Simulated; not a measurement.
# Sn2Nb6, r2SCAN with spin-orbit coupling: a self-consistent calculation at fixed positions

Program: an electronic-structure code (development build), plane waves with its own PAW datasets. The cell is strained, with displaced atoms. It was generated, and needn't be a real material.

## Input

Lengths are in Å, energies in eV and positions fractional. Keys for the starting density, mixing and convergence are left out.

```yaml
crystal:
  lattice:
    - [5.233813, -0.030688, -0.004025]
    - [-0.030688, 5.276858, -0.018907]
    - [-0.004025, -0.018907, 5.220842]
  atoms:
    - { symbol: Sn, position: [0.986167, 0.001159, 0.972524] }
    - { symbol: Sn, position: [0.521476, 0.498216, 0.499446] }
    - { symbol: Nb, position: [0.250496, 0.966176, 0.484194] }
    - { symbol: Nb, position: [0.468223, 0.770721, 0.056817] }
    - { symbol: Nb, position: [0.76177, 0.006778, 0.495225] }
    - { symbol: Nb, position: [0.498006, 0.250366, 0.982083] }
    - { symbol: Nb, position: [0.996124, 0.51347, 0.724623] }
    - { symbol: Nb, position: [0.997366, 0.489773, 0.225807] }
kpoints:
  mp_grid: { grid: [4, 4, 4], shift: [0.5, 0.0, 0.5] }
magnetization:
  noncollinear: true
  spin_orbit: true
scf:
  occupations: { method: fermi_dirac }
hamiltonian:
  pseudopotentials: { kind: paw_fr }
  xc: r2scan
basis:
  ecutwfc: 500
```

## Result

- Free energy: -39407.2674 eV per cell, -4925.9084 eV per atom (its zero depends on the PAW datasets)
- Energy extrapolated to zero smearing: -39407.1482 eV per cell
- Valence electrons: 106
- k-points at the start of the run: 32
- Spin: spinor wavefunctions, with every site's spin moment under 0.01 μB

Electrons near each atom are the smooth valence density's integral over a sphere (radii in Å: Sn 1.40, Nb 1.40). The spheres may overlap, only waves up to 11 Å⁻¹ are summed, and the values aren't ionic charges.

| Atom | Electrons |
|---|---|
| Sn 1 | 12.69 |
| Sn 2 | 12.68 |
| Nb 3 | 11.57 |
| Nb 4 | 11.58 |
| Nb 5 | 11.54 |
| Nb 6 | 11.45 |
| Nb 7 | 11.53 |
| Nb 8 | 11.50 |

Long-wave Fourier components of the smooth valence density, as its integral over the cell times exp(-iG·r), in electrons:

| h k l | d, Å | Re | Im |
|---|---|---|---|
| 0 1 0 | 5.277 | 1.16 | 1.68 |
| 1 0 0 | 5.234 | 0.99 | 0.74 |
| 0 0 1 | 5.221 | -0.91 | -1.89 |
| 1 -1 0 | 3.738 | -1.83 | -1.29 |
| 0 1 -1 | 3.725 | 0.83 | -2.37 |
| 1 0 -1 | 3.699 | 3.66 | -5.77 |
| 0 1 1 | 3.698 | 6.45 | -1.86 |
| 1 1 0 | 3.694 | 5.64 | -0.46 |
| 1 0 1 | 3.693 | 0.92 | 1.44 |
| 1 -1 1 | 3.045 | 2.77 | 3.66 |
| 1 -1 -1 | 3.033 | -4.33 | -1.15 |
| 1 1 -1 | 3.025 | 2.85 | 0.76 |
| 1 1 1 | 3.007 | -6.62 | 2.81 |
| 0 2 0 | 2.638 | 25.7 | 3.26 |

This state isn't known to be the ground state.
